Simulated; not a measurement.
# Mo2P8, PBE: a self-consistent calculation at fixed positions

Program: an electronic-structure code (development build), plane waves with its own PAW datasets. The cell is strained, with displaced atoms. It was generated, and needn't be a real material.

## Input

Lengths are in Å, energies in eV and positions fractional. Keys for the starting density, mixing and convergence are left out.

```yaml
crystal:
  lattice:
    - [5.033575, 0.088863, -0.004421]
    - [2.423635, -5.390147, 0.078517]
    - [1.948157, 0.113257, -5.220349]
  atoms:
    - { symbol: Mo, position: [0.074763, 0.868028, 0.754975] }
    - { symbol: Mo, position: [0.952281, 0.134821, 0.236952] }
    - { symbol: P, position: [0.333506, 0.850374, 0.290101] }
    - { symbol: P, position: [0.839594, 0.823886, 0.168604] }
    - { symbol: P, position: [0.596608, 0.243555, 0.676938] }
    - { symbol: P, position: [0.17005, 0.171342, 0.815807] }
    - { symbol: P, position: [0.483194, 0.555027, 0.831066] }
    - { symbol: P, position: [0.95457, 0.573827, 0.675482] }
    - { symbol: P, position: [0.50462, 0.459386, 0.188201] }
    - { symbol: P, position: [0.036263, 0.459485, 0.336574] }
kpoints:
  mp_grid: { grid: [4, 4, 4], shift: [0.0, 0.5, 0.0] }
magnetization:
  spin_polarized: false
scf:
  occupations: { method: fermi_dirac, width: 0.0208 }
  lower_state_search: "off"
hamiltonian:
  pseudopotentials: { kind: paw }
  xc: pbe
basis:
  ecutwfc: 420
```

## Result

- Free energy: -15955.3672 eV per cell, -1595.5367 eV per atom (its zero depends on the PAW datasets)
- Energy extrapolated to zero smearing: -15955.3669 eV per cell
- Valence electrons: 68
- k-points at the start of the run: 32
- Spin: not polarised

Electrons near each atom are the smooth valence density's integral over a sphere (radii in Å: Mo 1.40, P 1.39). The spheres may overlap, only waves up to 11 Å⁻¹ are summed, and the values aren't ionic charges.

| Atom | Electrons |
|---|---|
| Mo 1 | 13.64 |
| Mo 2 | 13.74 |
| P 3 | 5.36 |
| P 4 | 5.27 |
| P 5 | 5.27 |
| P 6 | 5.42 |
| P 7 | 5.72 |
| P 8 | 5.53 |
| P 9 | 5.31 |
| P 10 | 5.52 |

Long-wave Fourier components of the smooth valence density, as its integral over the cell times exp(-iG·r), in electrons:

| h k l | d, Å | Re | Im |
|---|---|---|---|
| 0 1 0 | 5.430 | 7.49 | 0.27 |
| 0 0 1 | 5.217 | 1.65 | -0.08 |
| 1 0 0 | 4.359 | 18.2 | -2.75 |
| 1 1 0 | 4.289 | 18.0 | -1.50 |
| 1 0 1 | 4.087 | 5.76 | -1.18 |
| 1 1 1 | 3.962 | -4.54 | 0.03 |
| 0 1 -1 | 3.820 | 10.3 | 1.38 |
| 0 1 1 | 3.707 | -7.04 | -0.47 |
| 1 1 -1 | 2.905 | 8.86 | -1.07 |
| 1 -1 0 | 2.902 | 6.07 | -2.16 |
| 1 0 -1 | 2.900 | -5.96 | 0.88 |
| 1 -1 1 | 2.842 | 20.3 | 0.73 |
| 1 2 0 | 2.841 | 3.70 | -1.91 |
| 1 2 1 | 2.718 | -17.5 | 1.36 |

This state isn't known to be the ground state.
